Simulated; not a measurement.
# Ba4O8H, r2SCAN: a self-consistent calculation at fixed positions

Program: an electronic-structure code (development build), plane waves with its own PAW datasets. The cell is a crystal's, with a point defect. It was generated, and needn't be a real material.

## Input

Lengths are in Å, energies in eV and positions fractional. Keys for the starting density, mixing and convergence are left out.

```yaml
crystal:
  lattice:
    - [-1.860306, 1.977985, 3.438991]
    - [5.568629, 1.976114, 3.433175]
    - [1.858434, 5.603549, -3.255554]
  atoms:
    - { symbol: Ba, position: [0.021871, 0.006422, 0.990939] }
    - { symbol: Ba, position: [0.5223, 0.473964, 0.007928] }
    - { symbol: Ba, position: [0.462729, 0.996796, 0.482918] }
    - { symbol: Ba, position: [0.03347, 0.496099, 0.504175] }
    - { symbol: O, position: [0.881232, 0.222728, 0.287681] }
    - { symbol: O, position: [0.413368, 0.710158, 0.272801] }
    - { symbol: O, position: [0.389311, 0.196695, 0.777383] }
    - { symbol: O, position: [0.842738, 0.722523, 0.792804] }
    - { symbol: O, position: [0.078131, 0.310468, 0.1979] }
    - { symbol: O, position: [0.61364, 0.810078, 0.190764] }
    - { symbol: O, position: [0.605244, 0.297982, 0.717456] }
    - { symbol: O, position: [0.111748, 0.791282, 0.733604] }
    - { symbol: H, position: [0.033574, 0.866709, 0.342175] }
kpoints:
  mp_grid: { grid: [4, 3, 3], shift: [0.5, 0.5, 0.5] }
magnetization:
  spin_polarized: false
scf:
  occupations: { method: fermi_dirac, width: 0.0252 }
  lower_state_search: "off"
hamiltonian:
  pseudopotentials: { kind: paw }
  xc: r2scan
total_charge: -1
basis:
  ecutwfc: 500
```

## Result

- Free energy: -28410.6776 eV per cell, -2185.4367 eV per atom (its zero depends on the PAW datasets)
- Energy extrapolated to zero smearing: -28410.6776 eV per cell
- Valence electrons: 90
- k-points at the start of the run: 18
- Spin: not polarised

Electrons near each atom are the smooth valence density's integral over a sphere (radii in Å: Ba 1.40, O 0.95, H 0.66). The spheres may overlap, only waves up to 11 Å⁻¹ are summed, and the values aren't ionic charges.

| Atom | Electrons |
|---|---|
| Ba 1 | 7.53 |
| Ba 2 | 7.54 |
| Ba 3 | 7.50 |
| Ba 4 | 7.48 |
| O 5 | 6.11 |
| O 6 | 6.01 |
| O 7 | 6.00 |
| O 8 | 5.80 |
| O 9 | 6.11 |
| O 10 | 6.00 |
| O 11 | 6.00 |
| O 12 | 5.81 |
| H 13 | 0.71 |

Long-wave Fourier components of the smooth valence density, as its integral over the cell times exp(-iG·r), in electrons:

| h k l | d, Å | Re | Im |
|---|---|---|---|
| 0 1 0 | 6.510 | 1.11 | -0.48 |
| 0 0 1 | 6.480 | 1.96 | -1.00 |
| 0 1 1 | 5.303 | 0.32 | 0.42 |
| 1 0 0 | 4.250 | -0.20 | 0.01 |
| 0 1 -1 | 4.108 | -0.34 | -0.16 |
| 1 1 0 | 3.966 | -0.33 | -2.39 |
| 1 0 -1 | 3.863 | -1.05 | 3.42 |
| 1 1 -1 | 3.389 | 28.6 | -0.75 |
| 1 1 1 | 3.377 | -11.1 | -1.70 |
| 1 0 1 | 3.309 | 0.36 | 1.26 |
| 1 -1 -1 | 3.259 | -13.1 | -3.06 |
| 1 -1 0 | 3.256 | 0.12 | -1.01 |
| 0 2 0 | 3.255 | -15.3 | 5.33 |
| 0 2 1 | 3.253 | 1.19 | 0.09 |

This state isn't known to be the ground state.
